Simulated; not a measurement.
# B2Ir3ErLu2Si2Al, PBE: a self-consistent calculation at fixed positions

Program: an electronic-structure code (development build), plane waves with its own PAW datasets. The cell is a stack of two films. It was generated, and needn't be a real material.

## Input

Lengths are in Å, energies in eV and positions fractional. Keys for the starting density, mixing and convergence are left out.

```yaml
crystal:
  lattice:
    - [3.616389, -0.000147, 0.068891]
    - [0.02907, -5.494428, -0.107723]
    - [0.190736, 0.192229, 10.000536]
  atoms:
    - { symbol: B, position: [0.294229, 0.899907, 0.201048] }
    - { symbol: B, position: [0.308105, 0.395447, 0.342111] }
    - { symbol: Ir, position: [0.800271, 0.138516, 0.2714] }
    - { symbol: Ir, position: [0.791123, 0.888558, 0.066864] }
    - { symbol: Ir, position: [0.801855, 0.643066, 0.271348] }
    - { symbol: Er, position: [0.28786, 0.399536, 0.071798] }
    - { symbol: Lu, position: [0.542209, 0.179945, 0.774752] }
    - { symbol: Lu, position: [0.042546, 0.679339, 0.852042] }
    - { symbol: Si, position: [0.037527, 0.968601, 0.571458] }
    - { symbol: Si, position: [0.056663, 0.391198, 0.566337] }
    - { symbol: Al, position: [0.539664, 0.673799, 0.567159] }
kpoints:
  mp_grid: { grid: [5, 4, 2], shift: [0.5, 0.0, 0.5] }
magnetization:
  spin_polarized: false
scf:
  occupations: { method: fermi_dirac }
  lower_state_search: "off"
hamiltonian:
  pseudopotentials: { kind: paw }
  xc: pbe
basis:
  ecutwfc: 420
```

## Result

- Free energy: -79476.4656 eV per cell, -7225.1332 eV per atom (its zero depends on the PAW datasets)
- Energy extrapolated to zero smearing: -79476.1077 eV per cell
- Valence electrons: 140
- k-points at the start of the run: 20
- Spin: not polarised

Electrons near each atom are the smooth valence density's integral over a sphere (radii in Å: B 1.15, Ir 1.40, Er 1.40, Lu 1.40, Si 1.40, Al 1.40). The spheres may overlap, only waves up to 11 Å⁻¹ are summed, and the values aren't ionic charges.

| Atom | Electrons |
|---|---|
| B 1 | 2.78 |
| B 2 | 2.55 |
| Ir 3 | 16.11 |
| Ir 4 | 16.27 |
| Ir 5 | 16.06 |
| Er 6 | 20.10 |
| Lu 7 | 22.89 |
| Lu 8 | 23.06 |
| Si 9 | 3.44 |
| Si 10 | 3.54 |
| Al 11 | 2.38 |

Long-wave Fourier components of the smooth valence density, as its integral over the cell times exp(-iG·r), in electrons:

| h k l | d, Å | Re | Im |
|---|---|---|---|
| 0 0 1 | 9.989 | 37.8 | -5.81 |
| 0 1 0 | 5.491 | -4.35 | -1.28 |
| 0 0 2 | 4.995 | -30.6 | 5.06 |
| 0 1 -1 | 4.893 | -8.75 | 4.37 |
| 0 1 1 | 4.735 | -3.46 | 10.8 |
| 0 1 -2 | 3.769 | 3.07 | 14.0 |
| 0 1 2 | 3.625 | -19.9 | 6.52 |
| 1 0 0 | 3.614 | 7.71 | 13.6 |
| 1 0 1 | 3.441 | 20.0 | -15.9 |
| 1 0 -1 | 3.358 | -10.5 | 0.10 |
| 0 0 3 | 3.330 | -10.6 | -11.2 |
| 1 1 0 | 3.028 | -15.8 | 56.0 |
| 1 -1 0 | 3.010 | -2.06 | -10.1 |
| 1 0 2 | 2.983 | 0.11 | -10.4 |

This state isn't known to be the ground state.
